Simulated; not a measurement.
# Rh3Pa, PBE with spin-orbit coupling: a self-consistent calculation at fixed positions

Program: an electronic-structure code (development build), plane waves with its own PAW datasets. The cell is a known structure type with other elements put in, at an estimated volume. It was generated, and needn't be a real material.

## Input

Lengths are in Å, energies in eV and positions fractional. Keys for the starting density, mixing and convergence are left out.

```yaml
crystal:
  lattice:
    - [4.04775, 0.0, 0.0]
    - [0.0, 4.04775, 0.0]
    - [0.0, 0.0, 4.04775]
  atoms:
    - { symbol: Rh, position: [0.0, 0.5, 0.5], spin: 1, spin_axis: [0.0, 0.0, 1.0] }
    - { symbol: Rh, position: [0.5, 0.0, 0.5], spin: 1, spin_axis: [0.0, 0.0, 1.0] }
    - { symbol: Rh, position: [0.5, 0.5, 0.0], spin: 1, spin_axis: [0.0, 0.0, 1.0] }
    - { symbol: Pa, position: [0.0, 0.0, 0.0] }
kpoints:
  mp_grid: { grid: [5, 5, 5], shift: [0.0, 0.0, 0.0] }
magnetization:
  noncollinear: true
  spin_orbit: true
scf:
  occupations: { method: fermi_dirac, width: 0.0152 }
hamiltonian:
  pseudopotentials: { kind: paw_fr }
  xc: pbe
basis:
  ecutwfc: 420
```

## Result

- Free energy: -32944.4548 eV per cell, -8236.1137 eV per atom (its zero depends on the PAW datasets)
- Energy extrapolated to zero smearing: -32944.4520 eV per cell
- Valence electrons: 64
- k-points at the start of the run: 18
- Spin: spinor wavefunctions, with every site's spin moment under 0.01 μB

Electrons near each atom are the smooth valence density's integral over a sphere (radii in Å: Rh 1.40, Pa 1.40). The spheres may overlap, only waves up to 11 Å⁻¹ are summed, and the values aren't ionic charges.

| Atom | Electrons |
|---|---|
| Rh 1 | 16.40 |
| Rh 2 | 16.40 |
| Rh 3 | 16.40 |
| Pa 4 | 9.91 |

Long-wave Fourier components of the smooth valence density, as its integral over the cell times exp(-iG·r), in electrons:

| h k l | d, Å | Re | Im |
|---|---|---|---|
| 0 0 1 | 4.048 | -5.85 | 0.00 |
| 0 1 0 | 4.048 | -5.85 | 0.00 |
| 1 0 0 | 4.048 | -5.85 | 0.00 |
| 0 1 1 | 2.862 | -6.01 | 0.00 |
| 0 1 -1 | 2.862 | -6.01 | 0.00 |
| 1 0 1 | 2.862 | -6.01 | 0.00 |
| 1 0 -1 | 2.862 | -6.01 | 0.00 |
| 1 1 0 | 2.862 | -6.01 | 0.00 |
| 1 -1 0 | 2.862 | -6.01 | 0.00 |
| 1 1 1 | 2.337 | 27.4 | 0.00 |
| 1 1 -1 | 2.337 | 27.4 | 0.00 |
| 1 -1 1 | 2.337 | 27.4 | 0.00 |
| 1 -1 -1 | 2.337 | 27.4 | 0.00 |
| 0 0 2 | 2.024 | 22.0 | 0.00 |

This state isn't known to be the ground state.
